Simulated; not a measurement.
# TmB2Ru3Tl3Hg3, r2SCAN: a self-consistent calculation at fixed positions

Program: an electronic-structure code (development build), plane waves with its own PAW datasets. The cell is a stack of two films. It was generated, and needn't be a real material.

## Input

Lengths are in Å, energies in eV and positions fractional. Keys for the starting density, mixing and convergence are left out.

```yaml
crystal:
  lattice:
    - [5.48699, 0.058296, -0.047111]
    - [0.036379, 3.234721, -0.069956]
    - [-0.11501, -0.273672, 13.235135]
  atoms:
    - { symbol: Tm, position: [0.240805, 0.765066, 0.266367] }
    - { symbol: B, position: [0.25514, 0.722439, 0.055716] }
    - { symbol: B, position: [0.77334, 0.747807, 0.155828] }
    - { symbol: Ru, position: [0.497619, 0.197194, 0.108475] }
    - { symbol: Ru, position: [0.993182, 0.215888, 0.100476] }
    - { symbol: Ru, position: [0.749674, 0.194724, 0.272682] }
    - { symbol: Tl, position: [0.239608, 0.333018, 0.439338] }
    - { symbol: Tl, position: [0.762131, 0.334105, 0.6564] }
    - { symbol: Tl, position: [0.263767, 0.336997, 0.885484] }
    - { symbol: Hg, position: [0.756919, 0.810084, 0.437878] }
    - { symbol: Hg, position: [0.234237, 0.828935, 0.661851] }
    - { symbol: Hg, position: [0.764505, 0.779061, 0.877357] }
kpoints:
  mp_grid: { grid: [4, 6, 2], shift: [0.5, 0.5, 0.0] }
magnetization:
  spin_polarized: false
scf:
  occupations: { method: fermi_dirac }
  lower_state_search: standard
hamiltonian:
  pseudopotentials: { kind: paw }
  xc: r2scan
basis:
  ecutwfc: 500
```

## Result

- Free energy: -106764.8535 eV per cell, -8897.0711 eV per atom (its zero depends on the PAW datasets)
- Energy extrapolated to zero smearing: -106764.6139 eV per cell
- Valence electrons: 176
- k-points at the start of the run: 24
- Spin: not polarised

Electrons near each atom are the smooth valence density's integral over a sphere (radii in Å: Tm 1.40, B 1.15, Ru 1.40, Tl 1.40, Hg 1.40). The spheres may overlap, only waves up to 11 Å⁻¹ are summed, and the values aren't ionic charges.

| Atom | Electrons |
|---|---|
| Tm 1 | 21.06 |
| B 2 | 2.81 |
| B 3 | 3.09 |
| Ru 4 | 15.38 |
| Ru 5 | 15.42 |
| Ru 6 | 15.34 |
| Tl 7 | 11.43 |
| Tl 8 | 11.28 |
| Tl 9 | 11.32 |
| Hg 10 | 18.72 |
| Hg 11 | 18.58 |
| Hg 12 | 18.55 |

Long-wave Fourier components of the smooth valence density, as its integral over the cell times exp(-iG·r), in electrons:

| h k l | d, Å | Re | Im |
|---|---|---|---|
| 0 0 1 | 13.225 | 1.04 | -23.4 |
| 0 0 2 | 6.612 | -15.4 | -0.35 |
| 1 0 0 | 5.485 | 5.96 | 0.65 |
| 1 0 -1 | 5.097 | -0.06 | -0.15 |
| 1 0 1 | 5.037 | -3.45 | 2.21 |
| 0 0 3 | 4.408 | -0.87 | 3.71 |
| 1 0 -2 | 4.257 | 15.1 | 11.5 |
| 1 0 2 | 4.188 | -15.3 | 11.1 |
| 1 0 -3 | 3.464 | -4.55 | -16.1 |
| 1 0 3 | 3.409 | 9.65 | -16.2 |
| 0 0 4 | 3.306 | -28.8 | 17.1 |
| 0 1 0 | 3.232 | 12.7 | 7.75 |
| 0 1 -1 | 3.171 | 10.6 | -9.55 |
| 0 1 1 | 3.110 | -10.5 | -24.0 |

This state isn't known to be the ground state.
